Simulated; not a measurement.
# LuMn6Ge6, r2SCAN: a self-consistent calculation at fixed positions

Program: an electronic-structure code (development build), plane waves with its own PAW datasets. The cell is a slab in vacuum. It was generated, and needn't be a real material.

## Input

Lengths are in Å, energies in eV and positions fractional. Keys for the starting density, mixing and convergence are left out.

```yaml
crystal:
  lattice:
    - [5.116478, 0.0, 0.0]
    - [-2.561723, -4.430192, 0.0]
    - [0.0, 0.0, 23.26554321]
  atoms:
    - { symbol: Lu, position: [0.014216, 0.02025, 0.62860664] }
    - { symbol: Mn, position: [0.556303, 0.018216, 0.36534715] }
    - { symbol: Mn, position: [0.968556, 0.503303, 0.37547533] }
    - { symbol: Mn, position: [0.432619, 0.501575, 0.37220523] }
    - { symbol: Mn, position: [0.51692, 0.510666, 0.54745798] }
    - { symbol: Mn, position: [0.023258, 0.468039, 0.54843339] }
    - { symbol: Mn, position: [0.448098, 0.92352, 0.54793269] }
    - { symbol: Ge, position: [0.337656, 0.691567, 0.45129655] }
    - { symbol: Ge, position: [0.754053, 0.412759, 0.46312057] }
    - { symbol: Ge, position: [0.287139, 0.629427, 0.63465285] }
    - { symbol: Ge, position: [0.596834, 0.349224, 0.63352311] }
    - { symbol: Ge, position: [0.969126, 0.030076, 0.40536752] }
    - { symbol: Ge, position: [0.936849, 0.00924, 0.51530716] }
kpoints:
  mp_grid: { grid: [4, 4, 1], shift: [0.0, 0.0, 0.0] }
magnetization:
  spin_polarized: false
scf:
  occupations: { method: fermi_dirac }
  lower_state_search: "off"
hamiltonian:
  pseudopotentials: { kind: paw }
  xc: r2scan
efield:
  axis: 3
  dipole_correction: true
basis:
  ecutwfc: 500
```

## Result

- Free energy: -63974.9382 eV per cell, -4921.1491 eV per atom (its zero depends on the PAW datasets)
- Energy extrapolated to zero smearing: -63974.6469 eV per cell
- Valence electrons: 199
- k-points at the start of the run: 10
- Spin: not polarised

Electrons near each atom are the smooth valence density's integral over a sphere (radii in Å: Lu 1.40, Mn 1.40, Ge 1.40). The spheres may overlap, only waves up to 11 Å⁻¹ are summed, and the values aren't ionic charges.

| Atom | Electrons |
|---|---|
| Lu 1 | 23.04 |
| Mn 2 | 14.63 |
| Mn 3 | 14.86 |
| Mn 4 | 14.66 |
| Mn 5 | 15.06 |
| Mn 6 | 15.17 |
| Mn 7 | 14.96 |
| Ge 8 | 13.37 |
| Ge 9 | 13.27 |
| Ge 10 | 13.24 |
| Ge 11 | 13.20 |
| Ge 12 | 13.19 |
| Ge 13 | 13.33 |

Long-wave Fourier components of the smooth valence density, as its integral over the cell times exp(-iG·r), in electrons:

| h k l | d, Å | Re | Im |
|---|---|---|---|
| 0 0 1 | 23.265 | -161 | 5.71 |
| 0 0 2 | 11.633 | 71.3 | -8.49 |
| 0 0 3 | 7.755 | 16.9 | 8.43 |
| 0 0 4 | 5.816 | -57.6 | -8.56 |
| 0 0 5 | 4.653 | 41.2 | 12.0 |
| 1 -1 0 | 4.432 | -2.56 | 19.0 |
| 0 1 0 | 4.430 | -11.9 | 1.37 |
| 1 0 0 | 4.429 | 1.64 | -1.04 |
| 1 -1 1 | 4.354 | 9.09 | -1.74 |
| 1 -1 -1 | 4.354 | -2.31 | -30.8 |
| 0 1 1 | 4.352 | 12.1 | 3.56 |
| 0 1 -1 | 4.352 | 9.45 | -8.91 |
| 1 0 1 | 4.351 | 5.89 | 6.23 |
| 1 0 -1 | 4.351 | -10.1 | -7.24 |

This state isn't known to be the ground state.
